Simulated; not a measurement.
# Ni4Si2O8, PBE +U: a self-consistent calculation at fixed positions

Program: an electronic-structure code (development build), plane waves with its own PAW datasets. The cell matches entry 9005820 of the Crystallography Open Database, at 0.976 times its volume per atom.

## Input

Lengths are in Å, energies in eV and positions fractional. Keys for the starting density, mixing and convergence are left out.

```yaml
crystal:
  lattice:
    - [0.0, 4.01041194, 4.01041194]
    - [4.01041194, 0.0, 4.01041194]
    - [4.01041194, 4.01041194, 0.0]
  atoms:
    - { symbol: Ni, position: [0.625, 0.625, 0.625] }
    - { symbol: Ni, position: [0.125, 0.625, 0.625] }
    - { symbol: Ni, position: [0.625, 0.625, 0.125] }
    - { symbol: Ni, position: [0.625, 0.125, 0.625] }
    - { symbol: Si, position: [0.0, 0.0, 0.0] }
    - { symbol: Si, position: [0.25, 0.25, 0.25] }
    - { symbol: O, position: [0.3685, 0.3685, 0.3685] }
    - { symbol: O, position: [0.3555, 0.8815, 0.8815] }
    - { symbol: O, position: [0.3685, 0.3685, 0.8945] }
    - { symbol: O, position: [0.8815, 0.3555, 0.8815] }
    - { symbol: O, position: [0.8945, 0.3685, 0.3685] }
    - { symbol: O, position: [0.8815, 0.8815, 0.8815] }
    - { symbol: O, position: [0.3685, 0.8945, 0.3685] }
    - { symbol: O, position: [0.8815, 0.8815, 0.3555] }
kpoints:
  mp_grid: { grid: [4, 4, 4], shift: [0.0, 0.0, 0.0] }
magnetization:
  spin_polarized: true
scf:
  occupations: { method: fermi_dirac }
hamiltonian:
  pseudopotentials: { kind: paw }
  xc: pbe
  hubbard:
    projectors: all-electron-ortho-atomic
    sites: [{ species: Ni, l: d, u_eff: 5.24 }]
basis:
  ecutwfc: 420
```

## Result

- Free energy: -29167.4981 eV per cell, -2083.3927 eV per atom (its zero depends on the PAW datasets)
- Energy extrapolated to zero smearing: -29167.4981 eV per cell
- Valence electrons: 128
- k-points at the start of the run: 8
- Spin: collinear
- Total spin moment of the cell: about 8.0 μB

Electrons near each atom are the smooth valence density's integral over a sphere (radii in Å: Ni 1.38, Si 1.40, O 0.95). The spheres may overlap, only waves up to 11 Å⁻¹ are summed, and the values aren't ionic charges. The spin moments are the program's own, from other spheres that don't overlap.

| Atom | Electrons | Spin moment, μB |
|---|---|---|
| Ni 1 | 17.70 | 1.68 |
| Ni 2 | 17.70 | 1.68 |
| Ni 3 | 17.70 | 1.68 |
| Ni 4 | 17.70 | 1.68 |
| Si 5 | 6.88 | 0.01 |
| Si 6 | 6.88 | 0.01 |
| O 7 | 5.88 | 0.11 |
| O 8 | 5.88 | 0.11 |
| O 9 | 5.88 | 0.11 |
| O 10 | 5.88 | 0.11 |
| O 11 | 5.88 | 0.11 |
| O 12 | 5.88 | 0.11 |
| O 13 | 5.88 | 0.11 |
| O 14 | 5.88 | 0.11 |

Long-wave Fourier components of the smooth valence density, as its integral over the cell times exp(-iG·r), in electrons:

| h k l | d, Å | Re | Im |
|---|---|---|---|
| 0 0 1 | 4.631 | -18.1 | 18.1 |
| 0 1 0 | 4.631 | -18.1 | 18.1 |
| 1 0 0 | 4.631 | -18.1 | 18.1 |
| 1 1 1 | 4.631 | -18.1 | -18.1 |
| 0 1 -1 | 2.836 | 1.69 | 0.00 |
| 1 0 -1 | 2.836 | 1.69 | 0.00 |
| 1 1 2 | 2.836 | 1.69 | 0.00 |
| 1 2 1 | 2.836 | 1.69 | 0.00 |
| 1 -1 0 | 2.836 | 1.69 | 0.00 |
| 2 1 1 | 2.836 | 1.69 | 0.00 |
| 0 1 2 | 2.418 | 17.8 | 17.8 |
| 0 2 1 | 2.418 | 17.8 | 17.8 |
| 1 0 2 | 2.418 | 17.8 | 17.8 |
| 1 2 2 | 2.418 | 17.8 | -17.8 |

This state isn't known to be the ground state.
